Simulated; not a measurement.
# Ga4Ba4Au4, a composed functional: a self-consistent calculation at fixed positions

Program: an electronic-structure code (development build), plane waves with its own PAW datasets. The cell is a known structure type with other elements put in, then strained and with its atoms displaced. It was generated, and needn't be a real material.

## Input

Lengths are in Å, energies in eV and positions fractional. Keys for the starting density, mixing and convergence are left out.

```yaml
crystal:
  lattice:
    - [7.146038, -0.046825, 0.007273]
    - [-0.046825, 7.157755, -0.131227]
    - [0.007273, -0.131227, 6.755457]
  atoms:
    - { symbol: Ga, position: [0.848207, 0.838681, 0.840266] }
    - { symbol: Ga, position: [0.663851, 0.156677, 0.359215] }
    - { symbol: Ga, position: [0.346464, 0.664254, 0.138004] }
    - { symbol: Ga, position: [0.160638, 0.341936, 0.662715] }
    - { symbol: Ba, position: [0.144281, 0.152476, 0.140948] }
    - { symbol: Ba, position: [0.356237, 0.869918, 0.637568] }
    - { symbol: Ba, position: [0.637628, 0.369432, 0.864649] }
    - { symbol: Ba, position: [0.859717, 0.641649, 0.356977] }
    - { symbol: Au, position: [0.407706, 0.40474, 0.413663] }
    - { symbol: Au, position: [0.095673, 0.582778, 0.896975] }
    - { symbol: Au, position: [0.910259, 0.075495, 0.580285] }
    - { symbol: Au, position: [0.57396, 0.922206, 0.094192] }
kpoints:
  mp_grid: { grid: [3, 3, 3], shift: [0.0, 0.0, 0.0] }
magnetization:
  spin_polarized: false
scf:
  occupations: { method: fermi_dirac }
  lower_state_search: "off"
hamiltonian:
  pseudopotentials: { kind: paw }
  xc: { exchange: { pbe: 0.85, rpw86: 0.15 }, correlation: lda }
basis:
  ecutwfc: 420
```

## Result

- Free energy: -92401.6005 eV per cell, -7700.1334 eV per atom (its zero depends on the PAW datasets)
- Energy extrapolated to zero smearing: -92401.5228 eV per cell
- Valence electrons: 168
- k-points at the start of the run: 14
- Spin: not polarised

Electrons near each atom are the smooth valence density's integral over a sphere (radii in Å: Ga 1.40, Ba 1.40, Au 1.40). The spheres may overlap, only waves up to 11 Å⁻¹ are summed, and the values aren't ionic charges.

| Atom | Electrons |
|---|---|
| Ga 1 | 12.08 |
| Ga 2 | 12.24 |
| Ga 3 | 12.15 |
| Ga 4 | 12.27 |
| Ba 5 | 7.38 |
| Ba 6 | 7.37 |
| Ba 7 | 7.37 |
| Ba 8 | 7.37 |
| Au 9 | 17.95 |
| Au 10 | 18.04 |
| Au 11 | 17.99 |
| Au 12 | 17.99 |

Long-wave Fourier components of the smooth valence density, as its integral over the cell times exp(-iG·r), in electrons:

| h k l | d, Å | Re | Im |
|---|---|---|---|
| 0 1 0 | 7.153 | 1.25 | -0.84 |
| 1 0 0 | 7.146 | -0.86 | -2.55 |
| 0 0 1 | 6.752 | -1.28 | 1.78 |
| 1 -1 0 | 5.089 | -0.44 | 35.1 |
| 1 1 0 | 5.023 | -1.35 | 37.3 |
| 0 1 -1 | 5.005 | -0.83 | 39.0 |
| 1 0 1 | 4.912 | -0.33 | 33.5 |
| 1 0 -1 | 4.903 | -3.70 | -39.8 |
| 0 1 1 | 4.820 | -4.39 | 33.2 |
| 1 -1 1 | 4.120 | -24.4 | 7.52 |
| 1 1 -1 | 4.080 | -19.0 | 1.76 |
| 1 -1 -1 | 4.010 | -24.6 | -5.95 |
| 1 1 1 | 3.982 | -24.8 | -9.56 |
| 0 2 0 | 3.577 | 7.01 | 1.59 |

This state isn't known to be the ground state.
